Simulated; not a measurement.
# Ag6Tb6Ge6, PBE: a self-consistent calculation at fixed positions

Program: an electronic-structure code (development build), plane waves with its own PAW datasets. The cell is disordered. It was generated, and needn't be a real material.

## Input

Lengths are in Å, energies in eV and positions fractional. Keys for the starting density, mixing and convergence are left out.

```yaml
crystal:
  lattice:
    - [7.637368, -0.552819, -0.740165]
    - [1.265475, 7.719981, 0.653658]
    - [-1.186635, 0.676893, 6.80768]
  atoms:
    - { symbol: Ag, position: [0.731875, 0.9096, 0.606152] }
    - { symbol: Ag, position: [0.405885, 0.496307, 0.735441] }
    - { symbol: Tb, position: [0.761695, 0.288579, 0.527148] }
    - { symbol: Tb, position: [0.15231, 0.18268, 0.435282] }
    - { symbol: Tb, position: [0.979737, 0.058594, 0.975228] }
    - { symbol: Tb, position: [0.421015, 0.010363, 0.214908] }
    - { symbol: Tb, position: [0.098453, 0.716093, 0.352382] }
    - { symbol: Tb, position: [0.524109, 0.124118, 0.804152] }
    - { symbol: Ge, position: [0.079589, 0.439425, 0.656198] }
    - { symbol: Ge, position: [0.432256, 0.798217, 0.581226] }
    - { symbol: Ge, position: [0.073433, 0.891406, 0.675809] }
    - { symbol: Ge, position: [0.856307, 0.416453, 0.172189] }
    - { symbol: Ge, position: [0.832034, 0.034441, 0.306026] }
    - { symbol: Ge, position: [0.17291, 0.416738, 0.092139] }
    - { symbol: Ag, position: [0.718745, 0.812547, 0.095203] }
    - { symbol: Ag, position: [0.904614, 0.640441, 0.89513] }
    - { symbol: Ag, position: [0.375775, 0.761582, 0.927613] }
    - { symbol: Ag, position: [0.563578, 0.636821, 0.349201] }
kpoints:
  mp_grid: { grid: [3, 3, 3], shift: [0.0, 0.0, 0.5] }
magnetization:
  spin_polarized: false
scf:
  occupations: { method: fermi_dirac }
  lower_state_search: "off"
hamiltonian:
  pseudopotentials: { kind: paw }
  xc: pbe
basis:
  ecutwfc: 420
```

## Result

- Free energy: -130945.4490 eV per cell, -7274.7472 eV per atom (its zero depends on the PAW datasets)
- Energy extrapolated to zero smearing: -130943.1237 eV per cell
- Valence electrons: 312
- k-points at the start of the run: 14
- Spin: not polarised

Electrons near each atom are the smooth valence density's integral over a sphere (radii in Å: Ag 1.40, Tb 1.40, Ge 1.40). The spheres may overlap, only waves up to 11 Å⁻¹ are summed, and the values aren't ionic charges.

| Atom | Electrons |
|---|---|
| Ag 1 | 18.42 |
| Ag 2 | 18.17 |
| Tb 3 | 17.02 |
| Tb 4 | 17.07 |
| Tb 5 | 16.97 |
| Tb 6 | 17.01 |
| Tb 7 | 16.96 |
| Tb 8 | 16.99 |
| Ge 9 | 12.98 |
| Ge 10 | 13.24 |
| Ge 11 | 13.12 |
| Ge 12 | 12.92 |
| Ge 13 | 13.26 |
| Ge 14 | 12.86 |
| Ag 15 | 18.33 |
| Ag 16 | 18.20 |
| Ag 17 | 18.25 |
| Ag 18 | 18.11 |

Long-wave Fourier components of the smooth valence density, as its integral over the cell times exp(-iG·r), in electrons:

| h k l | d, Å | Re | Im |
|---|---|---|---|
| 0 1 0 | 7.697 | 19.5 | 35.1 |
| 1 0 0 | 7.344 | 7.66 | 11.7 |
| 0 0 1 | 6.575 | -9.70 | 5.11 |
| 1 0 -1 | 5.796 | -8.33 | 11.8 |
| 1 1 0 | 5.690 | -11.1 | -4.43 |
| 0 1 1 | 5.511 | -4.48 | 7.85 |
| 1 -1 0 | 5.003 | -6.10 | 40.5 |
| 1 -1 -1 | 4.762 | -1.26 | -4.17 |
| 0 1 -1 | 4.608 | -0.85 | 20.4 |
| 1 1 -1 | 4.509 | 5.50 | -9.28 |
| 1 0 1 | 4.320 | 16.1 | -11.6 |
| 1 1 1 | 4.123 | -54.3 | 20.1 |
| 0 2 0 | 3.849 | 3.36 | 2.41 |
| 2 0 -1 | 3.689 | 28.4 | 16.9 |

This state isn't known to be the ground state.
